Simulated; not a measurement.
# ZrGaNi, RPBE with spin-orbit coupling: a self-consistent calculation at fixed positions

Program: an electronic-structure code (development build), plane waves with its own PAW datasets. The cell is a crystal's, with a point defect. It was generated, and needn't be a real material.

## Input

Lengths are in Å, energies in eV and positions fractional. Keys for the starting density, mixing and convergence are left out.

```yaml
crystal:
  lattice:
    - [-0.001676, 2.979607, 3.049301]
    - [2.938665, -0.12208, 3.169705]
    - [2.778474, 2.939819, 0.038112]
  atoms:
    - { symbol: Zr, position: [0.537601, 0.453491, 0.481212] }
    - { symbol: Ga, position: [0.958571, 0.023214, 0.022302] }
    - { symbol: Ni, position: [0.240919, 0.289193, 0.240283] }
kpoints:
  mp_grid: { grid: [5, 5, 5], shift: [0.5, 0.0, 0.0] }
magnetization:
  noncollinear: true
  spin_orbit: true
scf:
  occupations: { method: fermi_dirac }
hamiltonian:
  pseudopotentials: { kind: paw_fr }
  xc: rpbe
basis:
  ecutwfc: 420
```

## Result

- Free energy: -13826.0085 eV per cell, -4608.6695 eV per atom (its zero depends on the PAW datasets)
- Energy extrapolated to zero smearing: -13825.9561 eV per cell
- Valence electrons: 43
- k-points at the start of the run: 63
- Spin: spinor wavefunctions, with every site's spin moment under 0.01 μB

Electrons near each atom are the smooth valence density's integral over a sphere (radii in Å: Zr 1.40, Ga 1.40, Ni 1.38). The spheres may overlap, only waves up to 11 Å⁻¹ are summed, and the values aren't ionic charges.

| Atom | Electrons |
|---|---|
| Zr 1 | 10.22 |
| Ga 2 | 12.28 |
| Ni 3 | 18.05 |

Long-wave Fourier components of the smooth valence density, as the integral over the cell of the density times exp(-iG·r), in electrons:

| h k l | d, Å | Re | Im |
|---|---|---|---|
| 0 1 0 | 3.604 | -0.61 | -17.8 |
| 1 0 0 | 3.418 | 3.65 | -10.3 |
| 1 1 1 | 3.412 | 4.92 | 12.9 |
| 0 0 1 | 3.348 | 3.82 | -16.4 |
| 1 1 0 | 3.086 | 1.71 | 4.02 |
| 1 0 1 | 3.017 | 1.37 | -1.23 |
| 0 1 1 | 2.853 | 0.42 | 2.13 |
| 0 1 -1 | 2.184 | 21.8 | -2.78 |
| 1 2 1 | 2.152 | 20.7 | -3.67 |
| 1 -1 0 | 2.131 | 20.2 | 4.35 |
| 2 1 1 | 2.131 | 21.5 | 0.69 |
| 1 0 -1 | 2.043 | 20.1 | 1.57 |
| 1 1 2 | 2.019 | 20.4 | -0.94 |
| 1 2 0 | 1.895 | 8.08 | 7.73 |

This state isn't known to be the ground state.
